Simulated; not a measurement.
# MnGa6Gd2, PBE: a self-consistent calculation at fixed positions

Program: an electronic-structure code (development build), plane waves with its own PAW datasets. The cell is strained, with displaced atoms. It was generated, and needn't be a real material.

## Input

Lengths are in Å, energies in eV and positions fractional. Keys for the starting density, mixing and convergence are left out.

```yaml
crystal:
  lattice:
    - [-0.000713, 4.328561, 4.353977]
    - [4.372941, 0.00509, 4.348175]
    - [4.332121, 4.281938, 0.04591]
  atoms:
    - { symbol: Mn, position: [0.481565, 0.511808, 0.517498] }
    - { symbol: Ga, position: [0.788224, 0.225673, 0.211658] }
    - { symbol: Ga, position: [0.186791, 0.787747, 0.212457] }
    - { symbol: Ga, position: [0.211841, 0.799422, 0.774562] }
    - { symbol: Ga, position: [0.77428, 0.204226, 0.798026] }
    - { symbol: Ga, position: [0.236081, 0.192637, 0.790039] }
    - { symbol: Ga, position: [0.771398, 0.78594, 0.207259] }
    - { symbol: Gd, position: [0.245145, 0.254771, 0.237826] }
    - { symbol: Gd, position: [0.760492, 0.745808, 0.726313] }
kpoints:
  mp_grid: { grid: [4, 4, 4], shift: [0.5, 0.0, 0.5] }
magnetization:
  spin_polarized: false
scf:
  occupations: { method: fermi_dirac }
  lower_state_search: "off"
hamiltonian:
  pseudopotentials: { kind: paw }
  xc: pbe
basis:
  ecutwfc: 420
```

## Result

- Free energy: -45251.2649 eV per cell, -5027.9183 eV per atom (its zero depends on the PAW datasets)
- Energy extrapolated to zero smearing: -45250.4025 eV per cell
- Valence electrons: 129
- k-points at the start of the run: 32
- Spin: not polarised

Electrons near each atom are the smooth valence density's integral over a sphere (radii in Å: Mn 1.40, Ga 1.40, Gd 1.40). The spheres may overlap, only waves up to 11 Å⁻¹ are summed, and the values aren't ionic charges.

| Atom | Electrons |
|---|---|
| Mn 1 | 14.60 |
| Ga 2 | 12.22 |
| Ga 3 | 12.33 |
| Ga 4 | 12.39 |
| Ga 5 | 12.29 |
| Ga 6 | 12.29 |
| Ga 7 | 12.30 |
| Gd 8 | 15.93 |
| Gd 9 | 15.91 |

Long-wave Fourier components of the smooth valence density, as its integral over the cell times exp(-iG·r), in electrons:

| h k l | d, Å | Re | Im |
|---|---|---|---|
| 1 0 0 | 5.018 | 2.24 | -0.86 |
| 1 1 1 | 5.016 | 1.01 | 1.67 |
| 0 1 0 | 5.008 | 3.54 | 1.16 |
| 0 0 1 | 4.946 | 2.05 | 1.36 |
| 0 1 1 | 4.353 | 8.79 | -3.18 |
| 1 1 0 | 4.328 | 8.36 | 1.65 |
| 1 0 1 | 4.302 | 9.91 | -3.53 |
| 1 2 1 | 3.083 | 16.8 | 2.96 |
| 1 -1 0 | 3.075 | 17.7 | -2.82 |
| 2 1 1 | 3.070 | 17.2 | -2.75 |
| 1 0 -1 | 3.055 | 15.7 | 3.72 |
| 1 1 2 | 3.045 | 16.7 | 2.17 |
| 0 1 -1 | 3.033 | 18.4 | -6.12 |
| 0 2 1 | 2.631 | -8.14 | 4.66 |

This state isn't known to be the ground state.
